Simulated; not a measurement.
# Co4Rh4As4, LDA with spin-orbit coupling: a self-consistent calculation at fixed positions

Program: an electronic-structure code (development build), plane waves with its own PAW datasets. The cell is strained, with displaced atoms. It was generated, and needn't be a real material.

## Input

Lengths are in Å, energies in eV and positions fractional. Keys for the starting density, mixing and convergence are left out.

```yaml
crystal:
  lattice:
    - [5.939578, 0.106981, -0.026218]
    - [0.067717, 3.735051, -0.052062]
    - [-0.031139, -0.097689, 7.036418]
  atoms:
    - { symbol: Co, position: [0.819779, 0.202451, 0.041555] }
    - { symbol: Co, position: [0.631793, 0.78213, 0.567129] }
    - { symbol: Co, position: [0.344652, 0.306466, 0.409546] }
    - { symbol: Co, position: [0.167142, 0.714685, 0.951028] }
    - { symbol: Rh, position: [0.945314, 0.227673, 0.676764] }
    - { symbol: Rh, position: [0.530958, 0.837525, 0.217504] }
    - { symbol: Rh, position: [0.511587, 0.227678, 0.818959] }
    - { symbol: Rh, position: [0.002191, 0.719948, 0.317693] }
    - { symbol: As, position: [0.214024, 0.244319, 0.117732] }
    - { symbol: As, position: [0.274248, 0.735439, 0.622429] }
    - { symbol: As, position: [0.742005, 0.229489, 0.397483] }
    - { symbol: As, position: [0.761858, 0.702143, 0.884587] }
kpoints:
  mp_grid: { grid: [3, 5, 3], shift: [0.5, 0.5, 0.5] }
magnetization:
  noncollinear: true
  spin_orbit: true
scf:
  occupations: { method: gaussian, width: 0.2727 }
hamiltonian:
  pseudopotentials: { kind: paw_fr }
  xc: lda
basis:
  ecutwfc: 420
```

## Result

- Free energy: -64470.4383 eV per cell, -5372.5365 eV per atom (its zero depends on the PAW datasets)
- Energy extrapolated to zero smearing: -64470.2192 eV per cell
- Valence electrons: 196
- k-points at the start of the run: 23
- Spin: spinor wavefunctions, with every site's spin moment under 0.01 μB

Electrons near each atom are the smooth valence density's integral over a sphere (radii in Å: Co 1.39, Rh 1.40, As 1.40). The spheres may overlap, only waves up to 11 Å⁻¹ are summed, and the values aren't ionic charges.

| Atom | Electrons |
|---|---|
| Co 1 | 17.39 |
| Co 2 | 17.51 |
| Co 3 | 17.34 |
| Co 4 | 17.14 |
| Rh 5 | 16.45 |
| Rh 6 | 16.54 |
| Rh 7 | 16.50 |
| Rh 8 | 16.38 |
| As 9 | 14.79 |
| As 10 | 14.60 |
| As 11 | 14.98 |
| As 12 | 14.91 |

Long-wave Fourier components of the smooth valence density, as its integral over the cell times exp(-iG·r), in electrons:

| h k l | d, Å | Re | Im |
|---|---|---|---|
| 0 0 1 | 7.034 | -1.44 | -1.54 |
| 1 0 0 | 5.936 | -4.21 | 8.42 |
| 1 0 -1 | 4.555 | 20.6 | 0.67 |
| 1 0 1 | 4.519 | 7.09 | -2.04 |
| 0 1 0 | 3.732 | 4.13 | -1.43 |
| 0 0 2 | 3.517 | 9.38 | 6.65 |
| 0 1 -1 | 3.335 | 8.24 | 0.05 |
| 0 1 1 | 3.260 | -4.24 | -6.30 |
| 1 1 0 | 3.212 | -0.95 | 11.3 |
| 1 -1 0 | 3.110 | -13.0 | 13.3 |
| 1 0 -2 | 3.037 | 12.2 | 4.59 |
| 1 0 2 | 3.015 | -2.83 | -2.48 |
| 2 0 0 | 2.968 | -19.2 | -2.06 |
| 1 1 -1 | 2.953 | -2.73 | -10.8 |

This state isn't known to be the ground state.
